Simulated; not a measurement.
# Sb2Au2Na4, a composed functional: a self-consistent calculation at fixed positions

Program: an electronic-structure code (development build), plane waves with its own PAW datasets. The cell is a slab in vacuum. It was generated, and needn't be a real material.

## Input

Lengths are in Å, energies in eV and positions fractional. Keys for the starting density, mixing and convergence are left out.

```yaml
crystal:
  lattice:
    - [6.027918, 0.0, 0.0]
    - [1.193857, -5.705009, 0.0]
    - [0.0, 0.0, 18.609735]
  atoms:
    - { symbol: Sb, position: [0.804916, 0.211757, 0.04702] }
    - { symbol: Sb, position: [0.219645, 0.735132, 0.192696] }
    - { symbol: Au, position: [0.511561, 0.478268, 0.121195] }
    - { symbol: Au, position: [0.522836, 0.514005, 0.278855] }
    - { symbol: Na, position: [0.998708, 0.680913, 0.039261] }
    - { symbol: Na, position: [0.046787, 0.308238, 0.199181] }
    - { symbol: Na, position: [0.640263, 0.948374, 0.187541] }
    - { symbol: Na, position: [0.358878, 0.023718, 0.041698] }
kpoints:
  mp_grid: { grid: [3, 3, 1], shift: [0.5, 0.0, 0.0] }
magnetization:
  spin_polarized: false
scf:
  occupations: { method: fermi_dirac }
  lower_state_search: "off"
hamiltonian:
  pseudopotentials: { kind: paw }
  xc:
    exchange: { pbe: { weight: 1.0, kappa: 0.808, mu: 0.2508 } }
    correlation: lyp
basis:
  ecutwfc: 420
```

## Result

- Free energy: -45350.2224 eV per cell, -5668.7778 eV per atom (its zero depends on the PAW datasets)
- Energy extrapolated to zero smearing: -45350.2144 eV per cell
- Valence electrons: 104
- k-points at the start of the run: 5
- Spin: not polarised

Electrons near each atom are the smooth valence density's integral over a sphere (radii in Å: Sb 1.40, Au 1.40, Na 1.40). The spheres may overlap, only waves up to 11 Å⁻¹ are summed, and the values aren't ionic charges.

| Atom | Electrons |
|---|---|
| Sb 1 | 13.22 |
| Sb 2 | 13.32 |
| Au 3 | 18.03 |
| Au 4 | 17.78 |
| Na 5 | 8.25 |
| Na 6 | 8.26 |
| Na 7 | 8.25 |
| Na 8 | 8.23 |

Long-wave Fourier components of the smooth valence density, as its integral over the cell times exp(-iG·r), in electrons:

| h k l | d, Å | Re | Im |
|---|---|---|---|
| 0 0 1 | 18.610 | 52.8 | -70.6 |
| 0 0 2 | 9.305 | -12.8 | -48.2 |
| 0 0 3 | 6.203 | -7.99 | -5.94 |
| 1 0 0 | 5.900 | -20.7 | 0.94 |
| 0 1 0 | 5.705 | -21.7 | 0.51 |
| 1 0 1 | 5.624 | -3.82 | 24.0 |
| 1 0 -1 | 5.624 | 2.60 | -17.2 |
| 0 1 1 | 5.455 | 4.89 | 17.0 |
| 0 1 -1 | 5.455 | -4.82 | -26.7 |
| 1 0 2 | 4.983 | 14.4 | 13.1 |
| 1 0 -2 | 4.983 | 16.9 | 4.82 |
| 0 1 2 | 4.864 | 16.8 | -7.77 |
| 0 1 -2 | 4.864 | 18.9 | -14.3 |
| 0 0 4 | 4.652 | 12.3 | -9.03 |

This state isn't known to be the ground state.
